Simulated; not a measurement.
# YAu2Ge2, RPBE +U: a self-consistent calculation at fixed positions

Program: an electronic-structure code (development build), plane waves with its own PAW datasets. The cell is a known structure type with other elements put in, then strained and with its atoms displaced. It was generated, and needn't be a real material.

## Input

Lengths are in Å, energies in eV and positions fractional. Keys for the starting density, mixing and convergence are left out.

```yaml
crystal:
  lattice:
    - [-0.087749, 4.300801, -0.004991]
    - [4.554853, -0.087749, -0.068223]
    - [2.312324, 2.112289, -5.292355]
  atoms:
    - { symbol: "Y", position: [0.04669, 0.997814, 0.990344] }
    - { symbol: Au, position: [0.759384, 0.272909, 0.495961] }
    - { symbol: Au, position: [0.260728, 0.746637, 0.471487] }
    - { symbol: Ge, position: [0.341308, 0.337071, 0.249348] }
    - { symbol: Ge, position: [0.574582, 0.603507, 0.755755] }
kpoints:
  mp_grid: { grid: [5, 4, 4], shift: [0.0, 0.0, 0.0] }
magnetization:
  spin_polarized: false
scf:
  occupations: { method: fermi_dirac }
  lower_state_search: "off"
hamiltonian:
  pseudopotentials: { kind: paw }
  xc: rpbe
  hubbard:
    projectors: all-electron-ortho-atomic
    sites: [{ species: Au, l: d, u_eff: 6.64 }]
basis:
  ecutwfc: 420
```

## Result

- Free energy: -38783.4854 eV per cell, -7756.6971 eV per atom (its zero depends on the PAW datasets)
- Energy extrapolated to zero smearing: -38783.4628 eV per cell
- Valence electrons: 77
- k-points at the start of the run: 42
- Spin: not polarised

Electrons near each atom are the smooth valence density's integral over a sphere (radii in Å: Y 1.40, Au 1.40, Ge 1.40). The spheres may overlap, only waves up to 11 Å⁻¹ are summed, and the values aren't ionic charges.

| Atom | Electrons |
|---|---|
| Y 1 | 8.71 |
| Au 2 | 18.10 |
| Au 3 | 18.09 |
| Ge 4 | 13.18 |
| Ge 5 | 13.05 |

Eigenvalues of the Hubbard occupation matrices (for one spin):

- Au 2 5d: 0.96 0.97 0.97 0.98 0.99
- Au 3 5d: 0.96 0.97 0.97 0.98 0.99

Long-wave Fourier components of the smooth valence density, as its integral over the cell times exp(-iG·r), in electrons:

| h k l | d, Å | Re | Im |
|---|---|---|---|
| 0 0 1 | 5.254 | -23.2 | -2.79 |
| 0 1 1 | 4.222 | -5.14 | -2.21 |
| 0 1 0 | 4.131 | -10.2 | -2.55 |
| 1 0 1 | 3.983 | -10.2 | -5.42 |
| 1 0 0 | 3.974 | -9.54 | -6.28 |
| 1 -1 0 | 3.189 | 0.34 | -0.11 |
| 1 1 1 | 3.065 | -0.95 | 7.60 |
| 0 1 2 | 2.817 | 11.3 | 1.71 |
| 1 -1 -1 | 2.749 | 27.9 | -3.71 |
| 0 1 -1 | 2.736 | 17.7 | 2.42 |
| 1 0 2 | 2.720 | 20.3 | 2.61 |
| 1 0 -1 | 2.711 | 17.3 | 1.37 |
| 1 -1 1 | 2.704 | 24.1 | 0.92 |
| 1 1 2 | 2.673 | 25.5 | 1.19 |

This state isn't known to be the ground state.
